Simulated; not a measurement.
# Te2H4O4, a composed functional: a self-consistent calculation at fixed positions

Program: an electronic-structure code (development build), plane waves with its own PAW datasets. The cell is a known structure type with other elements put in, at an estimated volume. It was generated, and needn't be a real material.

## Input

Lengths are in Å, energies in eV and positions fractional. Keys for the starting density, mixing and convergence are left out.

```yaml
crystal:
  lattice:
    - [-0.094632, 0.0, 3.566033]
    - [5.935704, 0.0, 0.0]
    - [2.920536, 5.3567, 1.783017]
  atoms:
    - { symbol: Te, position: [0.84746, 0.84746, 0.30508] }
    - { symbol: Te, position: [0.15254, 0.15254, 0.69492] }
    - { symbol: H, position: [0.162532, 0.675914, 0.67609] }
    - { symbol: H, position: [0.838622, 0.352004, 0.32391] }
    - { symbol: H, position: [0.832, 0.5, 0.0] }
    - { symbol: O, position: [0.489, 0.115, 0.0] }
    - { symbol: O, position: [0.2154, 0.5994, 0.5592] }
    - { symbol: O, position: [0.7746, 0.1586, 0.4408] }
    - { symbol: H, position: [0.25, 0.666, 0.0] }
    - { symbol: O, position: [0.942, 0.687, 0.0] }
kpoints:
  mp_grid: { grid: [5, 4, 4], shift: [0.0, 0.0, 0.5] }
magnetization:
  spin_polarized: false
scf:
  occupations: { method: fermi_dirac, width: 0.094 }
  lower_state_search: "off"
hamiltonian:
  pseudopotentials: { kind: paw }
  xc:
    exchange: { pbe: { weight: 1.0, kappa: 0.782, mu: 0.1769 } }
    correlation: pbe
basis:
  ecutwfc: 420
```

## Result

- Free energy: -16192.9149 eV per cell, -1619.2915 eV per atom (its zero depends on the PAW datasets)
- Energy extrapolated to zero smearing: -16192.8661 eV per cell
- Valence electrons: 60
- k-points at the start of the run: 40
- Spin: not polarised

Electrons near each atom are the smooth valence density's integral over a sphere (radii in Å: Te 1.40, H 0.66, O 0.95). The spheres may overlap, only waves up to 11 Å⁻¹ are summed, and the values aren't ionic charges.

| Atom | Electrons |
|---|---|
| Te 1 | 13.86 |
| Te 2 | 13.86 |
| H 3 | 0.94 |
| H 4 | 0.94 |
| H 5 | 0.67 |
| O 6 | 5.42 |
| O 7 | 5.73 |
| O 8 | 5.73 |
| H 9 | 0.75 |
| O 10 | 5.73 |

Long-wave Fourier components of the smooth valence density, as its integral over the cell times exp(-iG·r), in electrons:

| h k l | d, Å | Re | Im |
|---|---|---|---|
| 0 0 1 | 5.357 | -7.24 | 0.00 |
| 0 1 0 | 5.191 | 13.5 | 0.63 |
| 0 1 1 | 5.191 | 13.5 | 0.63 |
| 1 0 0 | 3.384 | 14.1 | 1.35 |
| 1 0 1 | 3.384 | 14.1 | 1.35 |
| 1 -1 0 | 3.093 | 7.25 | -2.12 |
| 0 1 2 | 3.060 | -12.8 | 4.72 |
| 0 1 -1 | 3.060 | -12.8 | 4.71 |
| 1 1 1 | 3.021 | 4.99 | -0.36 |
| 0 2 1 | 2.967 | 17.5 | 0.82 |
| 1 -1 1 | 2.679 | -3.21 | -12.2 |
| 1 -1 -1 | 2.679 | -3.21 | -12.2 |
| 0 0 2 | 2.678 | 1.60 | 0.00 |
| 1 1 0 | 2.632 | -5.75 | 10.5 |

This state isn't known to be the ground state.
